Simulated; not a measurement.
# HgSnCu2S4, r2SCAN: a self-consistent calculation at fixed positions

Program: an electronic-structure code (development build), plane waves with its own PAW datasets. The cell matches entry 2312276 of the Crystallography Open Database, at 1.021 times its volume per atom.

## Input

Lengths are in Å, energies in eV and positions fractional. Keys for the starting density, mixing and convergence are left out.

```yaml
crystal:
  lattice:
    - [-2.80945485, 2.80945485, 5.46805973]
    - [2.80945485, -2.80945485, 5.46805973]
    - [2.80945485, 2.80945485, -5.46805973]
  atoms:
    - { symbol: Hg, position: [0.0, 0.0, 0.0] }
    - { symbol: Sn, position: [0.5, 0.5, 0.0] }
    - { symbol: Cu, position: [0.25, 0.75, 0.5] }
    - { symbol: Cu, position: [0.75, 0.25, 0.5] }
    - { symbol: S, position: [0.60342, 0.60342, 0.4804] }
    - { symbol: S, position: [0.39658, 0.87698, 0.0] }
    - { symbol: S, position: [0.12302, 0.12302, 0.5196] }
    - { symbol: S, position: [0.87698, 0.39658, 0.0] }
kpoints:
  mp_grid: { grid: [4, 4, 5], shift: [0.0, 0.0, 0.0] }
magnetization:
  spin_polarized: true
scf:
  occupations: { method: fermi_dirac }
hamiltonian:
  pseudopotentials: { kind: paw }
  xc: r2scan
basis:
  ecutwfc: 500
```

## Result

- Free energy: -36755.2401 eV per cell, -4594.4050 eV per atom (its zero depends on the PAW datasets)
- Energy extrapolated to zero smearing: -36755.2345 eV per cell
- Valence electrons: 96
- k-points at the start of the run: 27
- Spin: collinear, with every site's spin moment under 0.01 μB

Electrons near each atom are the smooth valence density's integral over a sphere (radii in Å: Hg 1.40, Sn 1.40, Cu 1.40, S 1.32). The spheres may overlap, only waves up to 11 Å⁻¹ are summed, and the values aren't ionic charges.

| Atom | Electrons |
|---|---|
| Hg 1 | 18.57 |
| Sn 2 | 12.30 |
| Cu 3 | 18.61 |
| Cu 4 | 18.61 |
| S 5 | 5.42 |
| S 6 | 5.42 |
| S 7 | 5.42 |
| S 8 | 5.42 |

Long-wave Fourier components of the smooth valence density, as its integral over the cell times exp(-iG·r), in electrons:

| h k l | d, Å | Re | Im |
|---|---|---|---|
| 1 1 -1 | 5.468 | -9.02 | 0.00 |
| 0 1 0 | 4.998 | 4.85 | 0.00 |
| 0 1 -1 | 4.998 | 4.85 | 0.00 |
| 1 0 0 | 4.998 | 4.85 | 0.00 |
| 1 0 -1 | 4.998 | 4.85 | 0.00 |
| 0 0 1 | 3.973 | -7.49 | 0.00 |
| 1 -1 0 | 3.973 | -7.49 | 0.00 |
| 0 2 -1 | 3.214 | 51.7 | 11.6 |
| 1 1 0 | 3.214 | 51.7 | -11.6 |
| 1 1 -2 | 3.214 | 51.7 | -11.6 |
| 2 0 -1 | 3.214 | 51.7 | 11.6 |
| 1 2 -2 | 3.058 | 5.11 | 0.00 |
| 1 2 -1 | 3.058 | 5.11 | 0.00 |
| 2 1 -2 | 3.058 | 5.11 | 0.00 |

This state isn't known to be the ground state.
